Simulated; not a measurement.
# S5In2Zn2, PBE: a self-consistent calculation at fixed positions

Program: an electronic-structure code (development build), plane waves with its own PAW datasets. The cell is strained, with displaced atoms. It was generated, and needn't be a real material.

## Input

Lengths are in Å, energies in eV and positions fractional. Keys for the starting density, mixing and convergence are left out.

```yaml
crystal:
  lattice:
    - [3.834524, -0.044648, -0.04337]
    - [-1.955928, 3.408729, -0.0145]
    - [-2.103892, 0.98374, 15.521865]
  atoms:
    - { symbol: S, position: [0.618464, 0.391947, 0.823627] }
    - { symbol: S, position: [0.472205, 0.536342, 0.407043] }
    - { symbol: S, position: [0.760382, 0.257127, 0.231564] }
    - { symbol: S, position: [0.997568, 0.981444, 0.017524] }
    - { symbol: S, position: [0.869419, 0.136405, 0.602756] }
    - { symbol: In, position: [0.106188, 0.893415, 0.317668] }
    - { symbol: In, position: [0.919831, 0.076561, 0.763475] }
    - { symbol: Zn, position: [0.687951, 0.298234, 0.069353] }
    - { symbol: Zn, position: [0.504699, 0.46542, 0.560287] }
kpoints:
  mp_grid: { grid: [6, 5, 2], shift: [0.0, 0.0, 0.0] }
magnetization:
  spin_polarized: false
scf:
  occupations: { method: fermi_dirac }
  lower_state_search: "off"
hamiltonian:
  pseudopotentials: { kind: paw }
  xc: pbe
basis:
  ecutwfc: 420
```

## Result

- Free energy: -22349.1497 eV per cell, -2483.2389 eV per atom (its zero depends on the PAW datasets)
- Energy extrapolated to zero smearing: -22349.1392 eV per cell
- Valence electrons: 80
- k-points at the start of the run: 32
- Spin: not polarised

Electrons near each atom are the smooth valence density's integral over a sphere (radii in Å: S 1.32, In 1.40, Zn 1.40). The spheres may overlap, only waves up to 11 Å⁻¹ are summed, and the values aren't ionic charges.

| Atom | Electrons |
|---|---|
| S 1 | 5.40 |
| S 2 | 5.37 |
| S 3 | 5.34 |
| S 4 | 5.31 |
| S 5 | 5.46 |
| In 6 | 11.42 |
| In 7 | 11.63 |
| Zn 8 | 11.26 |
| Zn 9 | 11.44 |

Long-wave Fourier components of the smooth valence density, as its integral over the cell times exp(-iG·r), in electrons:

| h k l | d, Å | Re | Im |
|---|---|---|---|
| 0 0 1 | 15.507 | -4.79 | -0.56 |
| 0 0 2 | 7.753 | -3.38 | -3.81 |
| 0 0 3 | 5.169 | 6.59 | -5.95 |
| 0 0 4 | 3.877 | 6.31 | -33.3 |
| 0 1 0 | 3.381 | 1.99 | -15.6 |
| 1 -1 -1 | 3.363 | 0.32 | -14.8 |
| 0 1 1 | 3.339 | 12.6 | -8.05 |
| 1 -1 0 | 3.330 | 11.3 | -7.96 |
| 1 0 0 | 3.287 | 1.42 | 14.2 |
| 1 0 -1 | 3.284 | 11.7 | 9.69 |
| 0 1 -1 | 3.269 | 0.49 | -7.56 |
| 1 -1 -2 | 3.244 | -0.27 | -8.51 |
| 0 1 2 | 3.159 | -27.5 | 4.46 |
| 1 -1 1 | 3.159 | -26.9 | 5.80 |

This state isn't known to be the ground state.
